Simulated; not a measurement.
# Se4Be4O16, a composed functional: a self-consistent calculation at fixed positions

Program: an electronic-structure code (development build), plane waves with its own PAW datasets. The cell is disordered. It was generated, and needn't be a real material.

## Input

Lengths are in Å, energies in eV and positions fractional. Keys for the starting density, mixing and convergence are left out.

```yaml
crystal:
  lattice:
    - [8.170046, -0.645503, 0.667067]
    - [0.197268, 7.527106, -0.098439]
    - [0.008964, -1.027503, 5.181242]
  atoms:
    - { symbol: Se, position: [0.31069, 0.202654, 0.583567] }
    - { symbol: Se, position: [0.611919, 0.121776, 0.791624] }
    - { symbol: Se, position: [0.137266, 0.561719, 0.266654] }
    - { symbol: Se, position: [0.804606, 0.402779, 0.250592] }
    - { symbol: Be, position: [0.422114, 0.414924, 0.021534] }
    - { symbol: Be, position: [0.493342, 0.507019, 0.490264] }
    - { symbol: Be, position: [0.704226, 0.493306, 0.812177] }
    - { symbol: Be, position: [0.021948, 0.000328, 0.633329] }
    - { symbol: O, position: [0.761715, 0.052851, 0.207807] }
    - { symbol: O, position: [0.549523, 0.206966, 0.270244] }
    - { symbol: O, position: [0.931621, 0.798338, 0.265564] }
    - { symbol: O, position: [0.691322, 0.851441, 0.434744] }
    - { symbol: O, position: [0.255947, 0.692683, 0.694861] }
    - { symbol: O, position: [0.496017, 0.804959, 0.718443] }
    - { symbol: O, position: [0.696182, 0.810946, 0.947326] }
    - { symbol: O, position: [0.855465, 0.706267, 0.611382] }
    - { symbol: O, position: [0.070064, 0.246929, 0.357388] }
    - { symbol: O, position: [0.868944, 0.25209, 0.616039] }
    - { symbol: O, position: [0.982536, 0.579235, 0.857359] }
    - { symbol: O, position: [0.50722, 0.715857, 0.20256] }
    - { symbol: O, position: [0.107572, 0.252139, 0.966701] }
    - { symbol: O, position: [0.271156, 0.872522, 0.380076] }
    - { symbol: O, position: [0.273183, 0.051663, 0.111162] }
    - { symbol: O, position: [0.012527, 0.011334, 0.081472] }
kpoints:
  mp_grid: { grid: [3, 3, 4], shift: [0.0, 0.5, 0.0] }
magnetization:
  spin_polarized: false
scf:
  occupations: { method: fermi_dirac }
  lower_state_search: "off"
hamiltonian:
  pseudopotentials: { kind: paw }
  xc:
    exchange: { pbe: { weight: 1.0, kappa: 0.844, mu: 0.1521 } }
    correlation: lyp
basis:
  ecutwfc: 420
```

## Result

- Free energy: -31034.6770 eV per cell, -1293.1115 eV per atom (its zero depends on the PAW datasets)
- Energy extrapolated to zero smearing: -31034.3454 eV per cell
- Valence electrons: 168
- k-points at the start of the run: 19
- Spin: not polarised

Electrons near each atom are the smooth valence density's integral over a sphere (radii in Å: Se 1.40, Be 1.31, O 0.95). The spheres may overlap, only waves up to 11 Å⁻¹ are summed, and the values aren't ionic charges.

| Atom | Electrons |
|---|---|
| Se 1 | 14.51 |
| Se 2 | 14.41 |
| Se 3 | 14.37 |
| Se 4 | 14.47 |
| Be 5 | 1.18 |
| Be 6 | 1.15 |
| Be 7 | 1.18 |
| Be 8 | 0.88 |
| O 9 | 5.15 |
| O 10 | 5.30 |
| O 11 | 5.19 |
| O 12 | 5.13 |
| O 13 | 5.18 |
| O 14 | 5.17 |
| O 15 | 5.15 |
| O 16 | 5.21 |
| O 17 | 5.23 |
| O 18 | 5.28 |
| O 19 | 5.19 |
| O 20 | 5.19 |
| O 21 | 5.26 |
| O 22 | 5.18 |
| O 23 | 5.16 |
| O 24 | 5.15 |

Long-wave Fourier components of the smooth valence density, as its integral over the cell times exp(-iG·r), in electrons:

| h k l | d, Å | Re | Im |
|---|---|---|---|
| 1 0 0 | 8.179 | 7.38 | 5.46 |
| 0 1 0 | 7.362 | 7.68 | -10.6 |
| 1 -1 0 | 5.568 | -20.0 | 1.38 |
| 1 1 0 | 5.381 | -22.6 | 4.23 |
| 0 0 1 | 5.148 | -8.79 | -18.1 |
| 0 1 -1 | 4.690 | 0.29 | -11.4 |
| 1 0 1 | 4.539 | 3.96 | -11.7 |
| 1 -1 1 | 4.260 | -0.69 | 8.19 |
| 1 0 -1 | 4.194 | 3.36 | 28.2 |
| 2 0 0 | 4.090 | -14.6 | -8.50 |
| 1 1 -1 | 3.901 | 13.4 | 11.2 |
| 0 1 1 | 3.866 | 6.08 | 14.8 |
| 0 2 0 | 3.681 | -23.1 | -17.2 |
| 2 -1 0 | 3.628 | -1.01 | -9.99 |

This state isn't known to be the ground state.
